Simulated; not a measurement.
# Be2Ni4, r2SCAN: a self-consistent calculation at fixed positions

Program: an electronic-structure code (development build), plane waves with its own PAW datasets. The cell is a known structure type with other elements put in, at an estimated volume. It was generated, and needn't be a real material.

## Input

Lengths are in Å, energies in eV and positions fractional. Keys for the starting density, mixing and convergence are left out.

```yaml
crystal:
  lattice:
    - [0.0, 4.120756, 0.0]
    - [3.618256, -2.060378, 0.0]
    - [0.0, 0.0, -4.085447]
  atoms:
    - { symbol: Be, position: [0.22, 0.0, 0.75] }
    - { symbol: Be, position: [0.78, 0.0, 0.25] }
    - { symbol: Ni, position: [0.887, 0.334, 0.75] }
    - { symbol: Ni, position: [0.113, 0.666, 0.25] }
    - { symbol: Ni, position: [0.447, 0.334, 0.25] }
    - { symbol: Ni, position: [0.553, 0.666, 0.75] }
kpoints:
  mp_grid: { grid: [5, 5, 5], shift: [0.0, 0.5, 0.0] }
magnetization:
  spin_polarized: false
scf:
  occupations: { method: cold, width: 0.1269 }
  lower_state_search: "off"
hamiltonian:
  pseudopotentials: { kind: paw }
  xc: r2scan
basis:
  ecutwfc: 500
```

## Result

- Free energy: -23568.3024 eV per cell, -3928.0504 eV per atom (its zero depends on the PAW datasets)
- Energy extrapolated to zero smearing: -23568.3145 eV per cell
- Valence electrons: 76
- k-points at the start of the run: 27
- Spin: not polarised

Electrons near each atom are the smooth valence density's integral over a sphere (radii in Å: Be 1.31, Ni 1.38). The spheres may overlap, only waves up to 11 Å⁻¹ are summed, and the values aren't ionic charges.

| Atom | Electrons |
|---|---|
| Be 1 | 2.12 |
| Be 2 | 2.12 |
| Ni 3 | 17.94 |
| Ni 4 | 17.94 |
| Ni 5 | 17.94 |
| Ni 6 | 17.94 |

Long-wave Fourier components of the smooth valence density, as its integral over the cell times exp(-iG·r), in electrons:

| h k l | d, Å | Re | Im |
|---|---|---|---|
| 0 1 0 | 3.618 | -28.0 | 0.00 |
| 1 0 0 | 3.581 | -5.17 | 0.00 |
| 1 -1 0 | 3.581 | -5.17 | 0.00 |
| 1 0 1 | 2.693 | -24.4 | 0.00 |
| 1 0 -1 | 2.693 | 24.4 | 0.00 |
| 1 -1 1 | 2.693 | -24.4 | 0.00 |
| 1 -1 -1 | 2.693 | 24.4 | 0.00 |
| 1 1 0 | 2.082 | 8.12 | 0.00 |
| 1 -2 0 | 2.082 | 8.12 | 0.00 |
| 2 -1 0 | 2.060 | -40.0 | 0.00 |
| 0 0 2 | 2.043 | -42.7 | 0.00 |
| 1 1 1 | 1.855 | 38.5 | 0.00 |
| 1 1 -1 | 1.855 | -38.5 | 0.00 |
| 1 -2 1 | 1.855 | 38.5 | 0.00 |

This state isn't known to be the ground state.
